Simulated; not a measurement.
# Li4FeSi2O8, a composed functional: a self-consistent calculation at fixed positions

Program: an electronic-structure code (development build), plane waves with its own PAW datasets. The cell is a crystal's, with a point defect. It was generated, and needn't be a real material.

## Input

Lengths are in Å, energies in eV and positions fractional. Keys for the starting density, mixing and convergence are left out.

```yaml
crystal:
  lattice:
    - [6.15316, 0.003949, -0.001177]
    - [0.003366, 5.304517, -0.022985]
    - [-0.000932, -0.021356, 4.892501]
  atoms:
    - { symbol: Li, position: [0.232911, 0.343747, 0.032642] }
    - { symbol: Li, position: [0.251954, 0.669281, 0.512664] }
    - { symbol: Li, position: [0.771948, 0.302412, 0.012911] }
    - { symbol: Li, position: [0.74667, 0.642399, 0.483037] }
    - { symbol: Fe, position: [0.987988, 0.198288, 0.541273] }
    - { symbol: Si, position: [0.99019, 0.813186, 0.990729] }
    - { symbol: Si, position: [0.494032, 0.163254, 0.486486] }
    - { symbol: O, position: [0.235889, 0.674883, 0.914413] }
    - { symbol: O, position: [0.2627, 0.347166, 0.363442] }
    - { symbol: O, position: [0.804366, 0.7029, 0.885248] }
    - { symbol: O, position: [0.693655, 0.307861, 0.36119] }
    - { symbol: O, position: [0.002038, 0.107584, 0.882098] }
    - { symbol: O, position: [0.491437, 0.886987, 0.424301] }
    - { symbol: O, position: [0.512846, 0.187931, 0.823231] }
    - { symbol: O, position: [0.011656, 0.834287, 0.375444] }
kpoints:
  mp_grid: { grid: [3, 4, 4], shift: [0.5, 0.5, 0.5] }
magnetization:
  spin_polarized: false
scf:
  occupations: { method: cold, width: 0.2766 }
  lower_state_search: "off"
hamiltonian:
  pseudopotentials: { kind: paw }
  xc: { exchange: { pbe: 0.87, slater: 0.13 }, correlation: pbe }
basis:
  ecutwfc: 420
```

## Result

- Free energy: -11068.8995 eV per cell, -737.9266 eV per atom (its zero depends on the PAW datasets)
- Energy extrapolated to zero smearing: -11068.8890 eV per cell
- Valence electrons: 84
- k-points at the start of the run: 24
- Spin: not polarised

Electrons near each atom are the smooth valence density's integral over a sphere (radii in Å: Li 1.40, Fe 1.40, Si 1.40, O 0.95). The spheres may overlap, only waves up to 11 Å⁻¹ are summed, and the values aren't ionic charges.

| Atom | Electrons |
|---|---|
| Li 1 | 4.53 |
| Li 2 | 4.12 |
| Li 3 | 4.07 |
| Li 4 | 3.51 |
| Fe 5 | 15.95 |
| Si 6 | 7.42 |
| Si 7 | 7.44 |
| O 8 | 5.67 |
| O 9 | 5.71 |
| O 10 | 5.97 |
| O 11 | 5.86 |
| O 12 | 5.87 |
| O 13 | 5.84 |
| O 14 | 5.68 |
| O 15 | 5.61 |

Long-wave Fourier components of the smooth valence density, as its integral over the cell times exp(-iG·r), in electrons:

| h k l | d, Å | Re | Im |
|---|---|---|---|
| 1 0 0 | 6.153 | 14.6 | 0.13 |
| 0 1 0 | 5.304 | 6.04 | -12.7 |
| 0 0 1 | 4.892 | -13.6 | 3.17 |
| 1 1 0 | 4.020 | 6.75 | -0.47 |
| 1 -1 0 | 4.015 | 2.14 | 5.29 |
| 1 0 -1 | 3.830 | -1.32 | -4.63 |
| 1 0 1 | 3.829 | -4.58 | 3.48 |
| 0 1 -1 | 3.612 | -6.08 | 6.21 |
| 0 1 1 | 3.581 | -4.14 | 13.1 |
| 1 1 -1 | 3.116 | -3.90 | 10.4 |
| 1 -1 1 | 3.113 | -1.91 | -8.13 |
| 1 1 1 | 3.096 | 1.17 | 11.6 |
| 1 -1 -1 | 3.094 | 2.52 | -10.3 |
| 2 0 0 | 3.077 | 7.70 | 0.77 |

This state isn't known to be the ground state.
